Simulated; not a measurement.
# Os3Tb3Ga9, PBE: a self-consistent calculation at fixed positions

Program: an electronic-structure code (development build), plane waves with its own PAW datasets. The cell is disordered. It was generated, and needn't be a real material.

## Input

Lengths are in Å, energies in eV and positions fractional. Keys for the starting density, mixing and convergence are left out.

```yaml
crystal:
  lattice:
    - [6.766164, -2.024885, -0.009483]
    - [-0.028137, 6.604273, 1.615334]
    - [-0.940867, -0.616103, 6.164003]
  atoms:
    - { symbol: Os, position: [0.603907, 0.661273, 0.808459] }
    - { symbol: Os, position: [0.426094, 0.495655, 0.159111] }
    - { symbol: Os, position: [0.462339, 0.112697, 0.150985] }
    - { symbol: Tb, position: [0.780905, 0.094869, 0.887797] }
    - { symbol: Tb, position: [0.454244, 0.28822, 0.591118] }
    - { symbol: Tb, position: [0.806825, 0.781829, 0.324702] }
    - { symbol: Ga, position: [0.06739, 0.290647, 0.210902] }
    - { symbol: Ga, position: [0.202943, 0.441699, 0.811714] }
    - { symbol: Ga, position: [0.974027, 0.718573, 0.83137] }
    - { symbol: Ga, position: [0.787424, 0.449922, 0.083698] }
    - { symbol: Ga, position: [0.901789, 0.449085, 0.591214] }
    - { symbol: Ga, position: [0.167272, 0.067685, 0.87507] }
    - { symbol: Ga, position: [0.188905, 0.890112, 0.549662] }
    - { symbol: Ga, position: [0.532263, 0.922154, 0.512794] }
    - { symbol: Ga, position: [0.327485, 0.791808, 0.923504] }
kpoints:
  mp_grid: { grid: [3, 3, 3], shift: [0.0, 0.0, 0.5] }
magnetization:
  spin_polarized: false
scf:
  occupations: { method: fermi_dirac }
  lower_state_search: "off"
hamiltonian:
  pseudopotentials: { kind: paw }
  xc: pbe
basis:
  ecutwfc: 420
```

## Result

- Free energy: -98013.6240 eV per cell, -6534.2416 eV per atom (its zero depends on the PAW datasets)
- Energy extrapolated to zero smearing: -98012.4404 eV per cell
- Valence electrons: 222
- k-points at the start of the run: 14
- Spin: not polarised

Electrons near each atom are the smooth valence density's integral over a sphere (radii in Å: Os 1.40, Tb 1.40, Ga 1.40). The spheres may overlap, only waves up to 11 Å⁻¹ are summed, and the values aren't ionic charges.

| Atom | Electrons |
|---|---|
| Os 1 | 14.98 |
| Os 2 | 14.91 |
| Os 3 | 14.74 |
| Tb 4 | 17.09 |
| Tb 5 | 17.04 |
| Tb 6 | 16.93 |
| Ga 7 | 12.05 |
| Ga 8 | 12.39 |
| Ga 9 | 12.57 |
| Ga 10 | 12.32 |
| Ga 11 | 12.20 |
| Ga 12 | 12.52 |
| Ga 13 | 12.31 |
| Ga 14 | 12.38 |
| Ga 15 | 12.57 |

Long-wave Fourier components of the smooth valence density, as its integral over the cell times exp(-iG·r), in electrons:

| h k l | d, Å | Re | Im |
|---|---|---|---|
| 1 0 0 | 6.752 | -13.2 | 1.15 |
| 0 1 0 | 6.481 | -3.05 | 1.30 |
| 0 0 1 | 6.184 | 21.0 | 23.3 |
| 1 -1 0 | 5.475 | 5.59 | -11.7 |
| 1 0 -1 | 4.758 | -5.93 | -9.32 |
| 0 1 1 | 4.745 | -16.8 | -3.65 |
| 1 -1 -1 | 4.470 | 0.12 | 27.2 |
| 1 0 1 | 4.385 | 15.7 | 5.68 |
| 0 1 -1 | 4.245 | 3.89 | -8.97 |
| 1 1 0 | 4.148 | -18.2 | -3.71 |
| 1 -1 1 | 3.808 | 2.75 | 6.78 |
| 1 1 1 | 3.478 | 19.3 | 6.70 |
| 1 1 -1 | 3.412 | 20.4 | -20.9 |
| 2 -1 0 | 3.395 | -9.02 | -3.05 |

This state isn't known to be the ground state.
